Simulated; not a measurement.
# Dy2Cr2O8, RPBE +U: a self-consistent calculation at fixed positions

Program: an electronic-structure code (development build), plane waves with its own PAW datasets. The cell is disordered. It was generated, and needn't be a real material.

## Input

Lengths are in Å, energies in eV and positions fractional. Keys for the starting density, mixing and convergence are left out.

```yaml
crystal:
  lattice:
    - [5.809641, -0.859111, -0.476425]
    - [-0.251484, 5.040616, 0.430948]
    - [0.044957, -0.80929, 5.697901]
  atoms:
    - { symbol: Dy, position: [0.172106, 0.840609, 0.545693] }
    - { symbol: Dy, position: [0.880539, 0.602071, 0.018064] }
    - { symbol: Cr, position: [0.482006, 0.278755, 0.281483] }
    - { symbol: Cr, position: [0.672567, 0.039362, 0.772404] }
    - { symbol: O, position: [0.831962, 0.367212, 0.496077] }
    - { symbol: O, position: [0.100675, 0.161497, 0.074159] }
    - { symbol: O, position: [0.311347, 0.963304, 0.989275] }
    - { symbol: O, position: [0.314437, 0.622266, 0.165129] }
    - { symbol: O, position: [0.091307, 0.291205, 0.373504] }
    - { symbol: O, position: [0.567204, 0.883202, 0.133834] }
    - { symbol: O, position: [0.670858, 0.806771, 0.419427] }
    - { symbol: O, position: [0.48277, 0.376606, 0.67553] }
kpoints:
  mp_grid: { grid: [3, 4, 3], shift: [0.0, 0.5, 0.5] }
magnetization:
  spin_polarized: false
scf:
  occupations: { method: fermi_dirac }
hamiltonian:
  pseudopotentials: { kind: paw }
  xc: rpbe
  hubbard:
    projectors: all-electron-ortho-atomic
    sites:
      - { species: Cr, l: d, u_eff: 6.37 }
      - { species: Dy, l: f, u_eff: 5.18 }
basis:
  ecutwfc: 420
```

## Result

- Free energy: -32513.3405 eV per cell, -2709.4450 eV per atom (its zero depends on the PAW datasets)
- Energy extrapolated to zero smearing: -32513.2570 eV per cell
- Valence electrons: 116
- k-points at the start of the run: 18
- Spin: not polarised

Electrons near each atom are the smooth valence density's integral over a sphere (radii in Å: Dy 1.40, Cr 1.40, O 0.95). The spheres may overlap, only waves up to 11 Å⁻¹ are summed, and the values aren't ionic charges.

| Atom | Electrons |
|---|---|
| Dy 1 | 17.80 |
| Dy 2 | 17.84 |
| Cr 3 | 12.79 |
| Cr 4 | 12.73 |
| O 5 | 5.41 |
| O 6 | 5.39 |
| O 7 | 5.49 |
| O 8 | 5.42 |
| O 9 | 5.39 |
| O 10 | 5.44 |
| O 11 | 5.43 |
| O 12 | 5.44 |

Eigenvalues of the Hubbard occupation matrices (for one spin):

- Dy 1 4f: 0.00 0.00 0.95 0.99 0.99 1.00 1.00
- Dy 2 4f: 0.00 0.00 0.98 0.99 0.99 0.99 1.00
- Cr 3 3d: 0.06 0.09 0.14 0.95 0.97
- Cr 4 3d: 0.06 0.09 0.13 0.98 0.98

Long-wave Fourier components of the smooth valence density, as the integral over the cell of the density times exp(-iG·r), in electrons:

| h k l | d, Å | Re | Im |
|---|---|---|---|
| 1 0 0 | 5.760 | -2.98 | 0.78 |
| 0 0 1 | 5.734 | -0.08 | -9.72 |
| 0 1 0 | 4.950 | 5.98 | 5.15 |
| 1 -1 0 | 4.203 | -12.3 | -19.2 |
| 1 0 -1 | 4.202 | 10.8 | 7.23 |
| 1 0 1 | 3.939 | -6.02 | 12.5 |
| 0 1 -1 | 3.880 | -0.80 | -7.66 |
| 0 1 1 | 3.627 | -9.66 | 15.9 |
| 1 1 0 | 3.424 | -6.40 | 3.65 |
| 1 -1 1 | 3.407 | 1.55 | -9.57 |
| 1 -1 -1 | 3.373 | -0.03 | 9.30 |
| 1 1 -1 | 3.057 | -17.3 | -12.8 |
| 2 0 0 | 2.880 | -3.14 | -7.23 |
| 0 0 2 | 2.867 | 13.8 | -9.53 |

This state isn't known to be the ground state. Spin polarisation was switched off, and a magnetic state may lie much lower.
